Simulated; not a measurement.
# GdBi2O4I, PBE: a self-consistent calculation at fixed positions

Program: an electronic-structure code (development build), plane waves with its own PAW datasets. The cell is strained, with displaced atoms. It was generated, and needn't be a real material.

## Input

Lengths are in Å, energies in eV and positions fractional. Keys for the starting density, mixing and convergence are left out.

```yaml
crystal:
  lattice:
    - [3.855522, -0.009687, 0.052888]
    - [-0.009687, 3.904585, -0.04115]
    - [0.129038, -0.100399, 9.588238]
  atoms:
    - { symbol: Gd, position: [0.049401, 0.990804, 0.994613] }
    - { symbol: Bi, position: [0.48094, 0.514256, 0.731761] }
    - { symbol: Bi, position: [0.511172, 0.495667, 0.263005] }
    - { symbol: O, position: [0.463661, 0.966596, 0.85413] }
    - { symbol: O, position: [0.050521, 0.491906, 0.854807] }
    - { symbol: O, position: [0.572703, 0.030657, 0.160685] }
    - { symbol: O, position: [0.040418, 0.510346, 0.146802] }
    - { symbol: I, position: [0.979973, 0.994037, 0.501766] }
kpoints:
  mp_grid: { grid: [5, 5, 2], shift: [0.5, 0.0, 0.0] }
magnetization:
  spin_polarized: false
scf:
  occupations: { method: fermi_dirac }
  lower_state_search: "off"
hamiltonian:
  pseudopotentials: { kind: paw }
  xc: pbe
basis:
  ecutwfc: 420
```

## Result

- Free energy: -43904.1712 eV per cell, -5488.0214 eV per atom (its zero depends on the PAW datasets)
- Energy extrapolated to zero smearing: -43903.8203 eV per cell
- Valence electrons: 89
- k-points at the start of the run: 26
- Spin: not polarised

Electrons near each atom are the smooth valence density's integral over a sphere (radii in Å: Gd 1.40, Bi 1.40, O 0.95, I 1.40). The spheres may overlap, only waves up to 11 Å⁻¹ are summed, and the values aren't ionic charges.

| Atom | Electrons |
|---|---|
| Gd 1 | 15.98 |
| Bi 2 | 12.87 |
| Bi 3 | 12.85 |
| O 4 | 5.75 |
| O 5 | 5.73 |
| O 6 | 5.70 |
| O 7 | 5.68 |
| I 8 | 15.14 |

Long-wave Fourier components of the smooth valence density, as its integral over the cell times exp(-iG·r), in electrons:

| h k l | d, Å | Re | Im |
|---|---|---|---|
| 0 0 1 | 9.584 | 11.9 | 0.32 |
| 0 0 2 | 4.792 | -0.84 | 0.29 |
| 0 1 0 | 3.904 | 5.19 | 1.96 |
| 1 0 0 | 3.854 | 5.00 | -4.55 |
| 0 1 -1 | 3.642 | 4.09 | 0.00 |
| 1 0 1 | 3.610 | 7.16 | -5.91 |
| 0 1 1 | 3.589 | -0.35 | 0.69 |
| 1 0 -1 | 3.543 | -2.43 | -6.71 |
| 0 0 3 | 3.195 | -12.5 | 3.16 |
| 0 1 -2 | 3.058 | 37.0 | -0.58 |
| 1 0 2 | 3.044 | 39.5 | -1.31 |
| 0 1 2 | 2.996 | 34.1 | 1.82 |
| 1 0 -2 | 2.965 | 32.6 | -1.82 |
| 1 -1 0 | 2.749 | 15.9 | 1.46 |

This state isn't known to be the ground state.
